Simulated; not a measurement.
# Tl4Mo2, HSE06: a self-consistent calculation at fixed positions

Program: an electronic-structure code (development build), plane waves with its own PAW datasets. The cell is a known structure type with other elements put in, at an estimated volume. It was generated, and needn't be a real material.

## Input

Lengths are in Å, energies in eV and positions fractional. Keys for the starting density, mixing and convergence are left out.

```yaml
crystal:
  lattice:
    - [2.35569658, 4.08018355, 0.0]
    - [-2.35569658, 4.08018355, 0.0]
    - [0.0, 0.0, 7.62978298]
  atoms:
    - { symbol: Tl, position: [0.3333, 0.3334, 0.452] }
    - { symbol: Tl, position: [0.6666, 0.6667, 0.952] }
    - { symbol: Tl, position: [0.3333, 0.3334, 0.048] }
    - { symbol: Tl, position: [0.6667, 0.6667, 0.548] }
    - { symbol: Mo, position: [0.0, 0.0, 0.25], spin: 2.0 }
    - { symbol: Mo, position: [0.0, 0.0, 0.75], spin: -2.0 }
kpoints:
  mp_grid: { grid: [3, 3, 1], shift: [0, 0, 0] }
magnetization:
  spin_polarized: true
scf:
  occupations: { method: gaussian, width: 0.2553 }
hamiltonian:
  pseudopotentials: { kind: paw }
  xc: hse06
basis:
  ecutwfc: 420
```

## Result

The hybrid ran on the mesh above. Its free energy and density were then corrected to a 5×5×3 mesh, by adding the change that a PBE run showed between the two meshes.

- Free energy: -55700.3240 eV per cell, -9283.3873 eV per atom (its zero depends on the PAW datasets)
- Valence electrons: 80
- k-points at the start of the run: 4
- Spin: collinear
- Total spin moment of the cell: about 0.0 μB

Electrons near each atom are the smooth valence density's integral over a sphere (radii in Å: Tl 1.40, Mo 1.40). The spheres may overlap, only waves up to 11 Å⁻¹ are summed, and the values aren't ionic charges. The spin moments are the program's own, from other spheres that don't overlap.

| Atom | Electrons | Spin moment, μB |
|---|---|---|
| Tl 1 | 11.42 | 0.02 |
| Tl 2 | 11.42 | -0.02 |
| Tl 3 | 11.42 | 0.02 |
| Tl 4 | 11.42 | -0.02 |
| Mo 5 | 12.24 | 3.53 |
| Mo 6 | 12.24 | -3.53 |

Long-wave Fourier components of the smooth valence density, as its integral over the cell times exp(-iG·r), in electrons:

| h k l | d, Å | Re | Im |
|---|---|---|---|
| 0 1 0 | 4.080 | 1.76 | 0.01 |
| 1 0 0 | 4.080 | 1.76 | 0.00 |
| 1 1 0 | 4.080 | 1.76 | 0.00 |
| 0 0 2 | 3.815 | 9.24 | 0.00 |
| 0 1 1 | 3.598 | -8.40 | 0.00 |
| 0 1 -1 | 3.598 | 8.40 | 0.00 |
| 1 0 1 | 3.598 | -8.40 | 0.00 |
| 1 0 -1 | 3.598 | 8.40 | 0.00 |
| 1 1 1 | 3.598 | 8.40 | 0.00 |
| 1 1 -1 | 3.598 | -8.40 | 0.00 |
| 0 1 2 | 2.787 | -24.6 | 0.00 |
| 0 1 -2 | 2.787 | -24.6 | 0.00 |
| 1 0 2 | 2.787 | -24.6 | 0.00 |
| 1 0 -2 | 2.787 | -24.6 | 0.00 |

This state isn't known to be the ground state.
